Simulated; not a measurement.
# Sr2BiN2, Hartree-Fock: a self-consistent calculation at fixed positions

Program: an electronic-structure code (development build), plane waves with its own PAW datasets. The cell is a known structure type with other elements put in, at an estimated volume. It was generated, and needn't be a real material.

## Input

Lengths are in Å, energies in eV and positions fractional. Keys for the starting density, mixing and convergence are left out.

```yaml
crystal:
  lattice:
    - [0.0, 4.180577, 0.0]
    - [4.180577, 0.0, 0.0]
    - [2.090288, 2.090288, -6.572427]
  atoms:
    - { symbol: Sr, position: [0.3443, 0.3443, 0.3114] }
    - { symbol: Sr, position: [0.6557, 0.6557, 0.6886] }
    - { symbol: Bi, position: [0.0, 0.0, 0.0] }
    - { symbol: "N", position: [0.1411, 0.1411, 0.7178] }
    - { symbol: "N", position: [0.8589, 0.8589, 0.2822] }
kpoints:
  mp_grid: { grid: [3, 3, 2], shift: [0, 0, 0] }
magnetization:
  spin_polarized: false
scf:
  occupations: { method: fermi_dirac }
hamiltonian:
  pseudopotentials: { kind: paw }
  xc: hf
basis:
  ecutwfc: 420
```

## Result

The hybrid ran on the mesh above. Its free energy and density were then corrected to a 5×5×3 mesh, by adding the change that a PBE run showed between the two meshes.

- Free energy: -20016.6801 eV per cell, -4003.3360 eV per atom (its zero depends on the PAW datasets)
- Valence electrons: 45
- k-points at the start of the run: 8
- Spin: not polarised

Electrons near each atom are the smooth valence density's integral over a sphere (radii in Å: Sr 1.40, Bi 1.40, N 1.02). The spheres may overlap, only waves up to 11 Å⁻¹ are summed, and the values aren't ionic charges.

| Atom | Electrons |
|---|---|
| Sr 1 | 7.95 |
| Sr 2 | 7.95 |
| Bi 3 | 13.49 |
| N 4 | 5.00 |
| N 5 | 5.00 |

Long-wave Fourier components of the smooth valence density, as its integral over the cell times exp(-iG·r), in electrons:

| h k l | d, Å | Re | Im |
|---|---|---|---|
| 0 0 1 | 6.572 | 4.86 | 0.00 |
| 0 1 0 | 3.984 | 8.54 | 0.00 |
| 0 1 1 | 3.984 | 8.54 | 0.00 |
| 1 0 0 | 3.984 | 8.54 | 0.00 |
| 1 0 1 | 3.984 | 8.54 | 0.00 |
| 0 0 2 | 3.286 | -5.70 | 0.00 |
| 0 1 2 | 3.025 | 10.4 | 0.00 |
| 0 1 -1 | 3.025 | 10.4 | 0.00 |
| 1 0 2 | 3.025 | 10.4 | 0.00 |
| 1 0 -1 | 3.025 | 10.4 | 0.00 |
| 1 -1 0 | 2.956 | 23.7 | 0.00 |
| 1 1 1 | 2.956 | 23.7 | 0.00 |
| 1 -1 1 | 2.696 | 2.38 | 0.00 |
| 1 -1 -1 | 2.696 | 2.38 | 0.00 |

This state isn't known to be the ground state.
